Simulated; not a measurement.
# Tl6Se6, PBE: a self-consistent calculation at fixed positions

Program: an electronic-structure code (development build), plane waves with its own PAW datasets. The cell is a slab in vacuum. It was generated, and needn't be a real material.

## Input

Lengths are in Å, energies in eV and positions fractional. Keys for the starting density, mixing and convergence are left out.

```yaml
crystal:
  lattice:
    - [4.413891, 0.0, 0.0]
    - [1.904836, -3.631168, 0.0]
    - [0.0, 0.0, 33.925865]
  atoms:
    - { symbol: Tl, position: [0.152721, 0.030921, 0.023335] }
    - { symbol: Tl, position: [0.591124, 0.348352, 0.126605] }
    - { symbol: Tl, position: [0.995676, 0.635149, 0.233446] }
    - { symbol: Tl, position: [0.48717, 0.867356, 0.3364] }
    - { symbol: Tl, position: [0.881349, 0.229656, 0.431551] }
    - { symbol: Tl, position: [0.320577, 0.486545, 0.533147] }
    - { symbol: Se, position: [0.797199, 0.693971, 0.071017] }
    - { symbol: Se, position: [0.225468, 0.974869, 0.176663] }
    - { symbol: Se, position: [0.751689, 0.291917, 0.281399] }
    - { symbol: Se, position: [0.209599, 0.539728, 0.385768] }
    - { symbol: Se, position: [0.664577, 0.729645, 0.492219] }
    - { symbol: Se, position: [0.151295, 0.069132, 0.598207] }
kpoints:
  mp_grid: { grid: [5, 5, 1], shift: [0.0, 0.0, 0.0] }
magnetization:
  spin_polarized: false
scf:
  occupations: { method: gaussian, width: 0.0147 }
  lower_state_search: "off"
hamiltonian:
  pseudopotentials: { kind: paw }
  xc: pbe
basis:
  ecutwfc: 420
```

## Result

- Free energy: -101480.2992 eV per cell, -8456.6916 eV per atom (its zero depends on the PAW datasets)
- Energy extrapolated to zero smearing: -101480.2982 eV per cell
- Valence electrons: 174
- k-points at the start of the run: 13
- Spin: not polarised

Electrons near each atom are the smooth valence density's integral over a sphere (radii in Å: Tl 1.40, Se 1.40). The spheres may overlap, only waves up to 11 Å⁻¹ are summed, and the values aren't ionic charges.

| Atom | Electrons |
|---|---|
| Tl 1 | 11.20 |
| Tl 2 | 11.20 |
| Tl 3 | 11.20 |
| Tl 4 | 11.24 |
| Tl 5 | 11.24 |
| Tl 6 | 11.19 |
| Se 7 | 14.96 |
| Se 8 | 14.87 |
| Se 9 | 14.94 |
| Se 10 | 14.96 |
| Se 11 | 14.98 |
| Se 12 | 14.60 |

Long-wave Fourier components of the smooth valence density, as its integral over the cell times exp(-iG·r), in electrons:

| h k l | d, Å | Re | Im |
|---|---|---|---|
| 0 0 1 | 33.926 | -30.5 | -76.5 |
| 0 0 2 | 16.963 | 22.2 | -19.8 |
| 0 0 3 | 11.309 | -8.18 | -6.96 |
| 0 0 4 | 8.482 | 0.06 | -21.5 |
| 0 0 5 | 6.785 | 5.55 | -4.72 |
| 0 0 6 | 5.654 | -5.22 | -9.23 |
| 0 0 7 | 4.847 | -2.20 | -9.35 |
| 0 0 8 | 4.241 | 8.78 | -9.11 |
| 1 0 0 | 3.909 | 10.1 | -4.14 |
| 1 0 1 | 3.883 | 16.1 | 7.24 |
| 1 0 -1 | 3.883 | -5.44 | 9.61 |
| 1 0 2 | 3.809 | -9.34 | -6.68 |
| 1 0 -2 | 3.809 | 6.80 | 4.99 |
| 0 0 9 | 3.769 | -31.4 | -4.52 |

This state isn't known to be the ground state.
